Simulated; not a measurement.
# Ge2Ag2Ba, r2SCAN: a self-consistent calculation at fixed positions

Program: an electronic-structure code (development build), plane waves with its own PAW datasets. The cell matches entry 7209360 of the Crystallography Open Database, at 1.046 times its volume per atom.

## Input

Lengths are in Å, energies in eV and positions fractional. Keys for the starting density, mixing and convergence are left out.

```yaml
crystal:
  lattice:
    - [0.0, 4.649233, 0.0]
    - [4.649233, 0.0, 0.0]
    - [2.324616, 2.324616, -5.425797]
  atoms:
    - { symbol: Ge, position: [0.38, 0.38, 0.24] }
    - { symbol: Ge, position: [0.62, 0.62, 0.76] }
    - { symbol: Ag, position: [0.75, 0.25, 0.5] }
    - { symbol: Ag, position: [0.25, 0.75, 0.5] }
    - { symbol: Ba, position: [0.0, 0.0, 0.0] }
kpoints:
  mp_grid: { grid: [4, 4, 4], shift: [0.0, 0.0, 0.5] }
magnetization:
  spin_polarized: false
scf:
  occupations: { method: fermi_dirac, width: 0.0169 }
  lower_state_search: "off"
hamiltonian:
  pseudopotentials: { kind: paw }
  xc: r2scan
basis:
  ecutwfc: 500
```

## Result

- Free energy: -29779.8781 eV per cell, -5955.9756 eV per atom (its zero depends on the PAW datasets)
- Energy extrapolated to zero smearing: -29779.8776 eV per cell
- Valence electrons: 76
- k-points at the start of the run: 11
- Spin: not polarised

Electrons near each atom are the smooth valence density's integral over a sphere (radii in Å: Ge 1.40, Ag 1.40, Ba 1.40). The spheres may overlap, only waves up to 11 Å⁻¹ are summed, and the values aren't ionic charges.

| Atom | Electrons |
|---|---|
| Ge 1 | 12.90 |
| Ge 2 | 12.90 |
| Ag 3 | 18.11 |
| Ag 4 | 18.11 |
| Ba 5 | 7.34 |

Long-wave Fourier components of the smooth valence density, as its integral over the cell times exp(-iG·r), in electrons:

| h k l | d, Å | Re | Im |
|---|---|---|---|
| 0 0 1 | 5.426 | -24.8 | 0.00 |
| 0 1 0 | 4.274 | -11.1 | 0.00 |
| 0 1 1 | 4.274 | -11.1 | 0.00 |
| 1 0 0 | 4.274 | -11.1 | 0.00 |
| 1 0 1 | 4.274 | -11.1 | 0.00 |
| 1 1 1 | 3.288 | -2.63 | 0.00 |
| 1 -1 0 | 3.288 | -2.63 | 0.00 |
| 0 1 2 | 2.855 | 15.1 | 0.00 |
| 0 1 -1 | 2.855 | 15.1 | 0.00 |
| 1 0 2 | 2.855 | 15.1 | 0.00 |
| 1 0 -1 | 2.855 | 15.1 | 0.00 |
| 1 1 0 | 2.812 | 28.2 | 0.00 |
| 1 1 2 | 2.812 | 28.2 | 0.00 |
| 1 -1 1 | 2.812 | 28.2 | 0.00 |

This state isn't known to be the ground state.
